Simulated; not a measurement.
# Ag2AsKO4, PBE: a self-consistent calculation at fixed positions

Program: an electronic-structure code (development build), plane waves with its own PAW datasets. The cell is disordered. It was generated, and needn't be a real material.

## Input

Lengths are in Å, energies in eV and positions fractional. Keys for the starting density, mixing and convergence are left out.

```yaml
crystal:
  lattice:
    - [4.677838, -1.80171, -0.723158]
    - [0.336058, 5.624857, 1.331723]
    - [0.44589, -0.077449, 4.975669]
  atoms:
    - { symbol: Ag, position: [0.55434, 0.747472, 0.70723] }
    - { symbol: Ag, position: [0.636491, 0.271206, 0.421517] }
    - { symbol: As, position: [0.166092, 0.324785, 0.602487] }
    - { symbol: K, position: [0.98464, 0.970924, 0.174462] }
    - { symbol: O, position: [0.206838, 0.945078, 0.693147] }
    - { symbol: O, position: [0.499154, 0.288284, 0.955534] }
    - { symbol: O, position: [0.359731, 0.720296, 0.141633] }
    - { symbol: O, position: [0.045836, 0.584568, 0.906846] }
kpoints:
  mp_grid: { grid: [4, 4, 4], shift: [0.0, 0.0, 0.0] }
magnetization:
  spin_polarized: false
scf:
  occupations: { method: fermi_dirac }
  lower_state_search: "off"
hamiltonian:
  pseudopotentials: { kind: paw }
  xc: pbe
basis:
  ecutwfc: 420
```

## Result

- Free energy: -23832.1473 eV per cell, -2979.0184 eV per atom (its zero depends on the PAW datasets)
- Energy extrapolated to zero smearing: -23832.0648 eV per cell
- Valence electrons: 86
- k-points at the start of the run: 36
- Spin: not polarised

Electrons near each atom are the smooth valence density's integral over a sphere (radii in Å: Ag 1.40, As 1.40, K 1.40, O 0.95). The spheres may overlap, only waves up to 11 Å⁻¹ are summed, and the values aren't ionic charges.

| Atom | Electrons |
|---|---|
| Ag 1 | 17.83 |
| Ag 2 | 17.87 |
| As 3 | 13.62 |
| K 4 | 7.89 |
| O 5 | 5.37 |
| O 6 | 5.34 |
| O 7 | 5.28 |
| O 8 | 5.23 |

Long-wave Fourier components of the smooth valence density, as its integral over the cell times exp(-iG·r), in electrons:

| h k l | d, Å | Re | Im |
|---|---|---|---|
| 0 1 0 | 5.350 | -3.04 | -5.33 |
| 0 0 1 | 4.874 | -13.9 | 14.5 |
| 1 0 0 | 4.789 | -14.7 | -3.57 |
| 1 -1 0 | 4.325 | 0.69 | 4.73 |
| 0 1 1 | 4.060 | -10.1 | 12.3 |
| 1 -1 -1 | 3.519 | 14.4 | -10.7 |
| 1 0 1 | 3.448 | 15.0 | -9.85 |
| 1 0 -1 | 3.385 | -2.23 | 0.77 |
| 0 1 -1 | 3.272 | 12.0 | 20.5 |
| 1 1 0 | 3.107 | 6.17 | -2.59 |
| 1 -1 1 | 3.010 | -12.7 | 3.69 |
| 1 1 1 | 2.798 | 16.1 | -15.5 |
| 1 -2 0 | 2.740 | 24.3 | -8.34 |
| 0 2 0 | 2.675 | -25.9 | 11.3 |

This state isn't known to be the ground state.
